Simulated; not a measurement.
# Sn6Y2, PBE: a self-consistent calculation at fixed positions

Program: an electronic-structure code (development build), plane waves with its own PAW datasets. The cell is strained, with displaced atoms. It was generated, and needn't be a real material.

## Input

Lengths are in Å, energies in eV and positions fractional. Keys for the starting density, mixing and convergence are left out.

```yaml
crystal:
  lattice:
    - [9.105862, 0.02914, -0.052378]
    - [0.01457, 4.579206, -0.011083]
    - [-0.026189, -0.011083, 4.55764]
  atoms:
    - { symbol: Sn, position: [0.020999, 0.481121, 0.463383] }
    - { symbol: Sn, position: [0.466431, 0.425427, 0.509172] }
    - { symbol: Sn, position: [0.287982, 0.077751, 0.496184] }
    - { symbol: Sn, position: [0.782933, 0.989298, 0.491094] }
    - { symbol: Sn, position: [0.244798, 0.562552, 0.928975] }
    - { symbol: Sn, position: [0.766202, 0.555665, 0.016537] }
    - { symbol: "Y", position: [0.961342, 0.044373, 0.047721] }
    - { symbol: "Y", position: [0.517959, 0.046125, 0.065735] }
kpoints:
  mp_grid: { grid: [2, 4, 4], shift: [0.5, 0.0, 0.0] }
magnetization:
  spin_polarized: false
scf:
  occupations: { method: fermi_dirac, width: 0.0231 }
  lower_state_search: "off"
hamiltonian:
  pseudopotentials: { kind: paw }
  xc: pbe
basis:
  ecutwfc: 420
```

## Result

- Free energy: -43840.4014 eV per cell, -5480.0502 eV per atom (its zero depends on the PAW datasets)
- Energy extrapolated to zero smearing: -43840.3966 eV per cell
- Valence electrons: 106
- k-points at the start of the run: 16
- Spin: not polarised

Electrons near each atom are the smooth valence density's integral over a sphere (radii in Å: Sn 1.40, Y 1.40). The spheres may overlap, only waves up to 11 Å⁻¹ are summed, and the values aren't ionic charges.

| Atom | Electrons |
|---|---|
| Sn 1 | 12.38 |
| Sn 2 | 12.68 |
| Sn 3 | 12.63 |
| Sn 4 | 12.46 |
| Sn 5 | 12.31 |
| Sn 6 | 12.39 |
| Y 7 | 9.20 |
| Y 8 | 9.06 |

Long-wave Fourier components of the smooth valence density, as its integral over the cell times exp(-iG·r), in electrons:

| h k l | d, Å | Re | Im |
|---|---|---|---|
| 1 0 0 | 9.105 | 1.29 | -0.84 |
| 0 1 0 | 4.579 | -5.40 | -7.03 |
| 0 0 1 | 4.557 | -8.05 | -4.59 |
| 2 0 0 | 4.553 | -6.25 | 14.2 |
| 1 1 0 | 4.101 | -7.81 | 11.9 |
| 1 0 -1 | 4.094 | -4.48 | 8.81 |
| 1 -1 0 | 4.080 | 2.72 | 1.56 |
| 1 0 1 | 4.057 | 8.25 | 4.55 |
| 2 0 -1 | 3.240 | -7.23 | 1.34 |
| 2 1 0 | 3.239 | -1.09 | -4.35 |
| 0 1 -1 | 3.238 | -3.00 | 17.0 |
| 0 1 1 | 3.223 | -7.79 | 5.75 |
| 2 -1 0 | 3.218 | -7.05 | 17.1 |
| 2 0 1 | 3.203 | -6.55 | -13.5 |

This state isn't known to be the ground state.
